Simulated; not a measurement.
# PrYb, PBE: a self-consistent calculation at fixed positions

Program: an electronic-structure code (development build), plane waves with its own PAW datasets. The cell is a known structure type with other elements put in, at an estimated volume. It was generated, and needn't be a real material.

## Input

Lengths are in Å, energies in eV and positions fractional. Keys for the starting density, mixing and convergence are left out.

```yaml
crystal:
  lattice:
    - [0.0, 2.99679, 2.99679]
    - [2.99679, 0.0, 2.99679]
    - [2.99679, 2.99679, 0.0]
  atoms:
    - { symbol: Pr, position: [0.0, 0.0, 0.0] }
    - { symbol: Yb, position: [0.5, 0.5, 0.5] }
kpoints:
  mp_grid: { grid: [5, 5, 5], shift: [0.0, 0.0, 0.0] }
magnetization:
  spin_polarized: false
scf:
  occupations: { method: fermi_dirac, width: 0.0261 }
  lower_state_search: "off"
hamiltonian:
  pseudopotentials: { kind: paw }
  xc: pbe
basis:
  ecutwfc: 420
```

## Result

- Free energy: -20727.3357 eV per cell, -10363.6679 eV per atom (its zero depends on the PAW datasets)
- Energy extrapolated to zero smearing: -20727.3168 eV per cell
- Valence electrons: 37
- k-points at the start of the run: 10
- Spin: not polarised

Electrons near each atom are the smooth valence density's integral over a sphere (radii in Å: Pr 1.40, Yb 1.40). The spheres may overlap, only waves up to 11 Å⁻¹ are summed, and the values aren't ionic charges.

| Atom | Electrons |
|---|---|
| Pr 1 | 10.67 |
| Yb 2 | 22.34 |

Long-wave Fourier components of the smooth valence density, as its integral over the cell times exp(-iG·r), in electrons:

| h k l | d, Å | Re | Im |
|---|---|---|---|
| 0 0 1 | 3.460 | -11.0 | 0.00 |
| 0 1 0 | 3.460 | -11.0 | 0.00 |
| 1 0 0 | 3.460 | -11.0 | 0.00 |
| 1 1 1 | 3.460 | -11.0 | 0.00 |
| 0 1 1 | 2.997 | 21.8 | 0.00 |
| 1 0 1 | 2.997 | 21.8 | 0.00 |
| 1 1 0 | 2.997 | 21.8 | 0.00 |
| 0 1 -1 | 2.119 | 15.5 | 0.00 |
| 1 0 -1 | 2.119 | 15.5 | 0.00 |
| 1 1 2 | 2.119 | 15.5 | 0.00 |
| 1 2 1 | 2.119 | 15.5 | 0.00 |
| 1 -1 0 | 2.119 | 15.5 | 0.00 |
| 2 1 1 | 2.119 | 15.5 | 0.00 |
| 1 1 -1 | 1.807 | -8.86 | 0.00 |

This state isn't known to be the ground state.
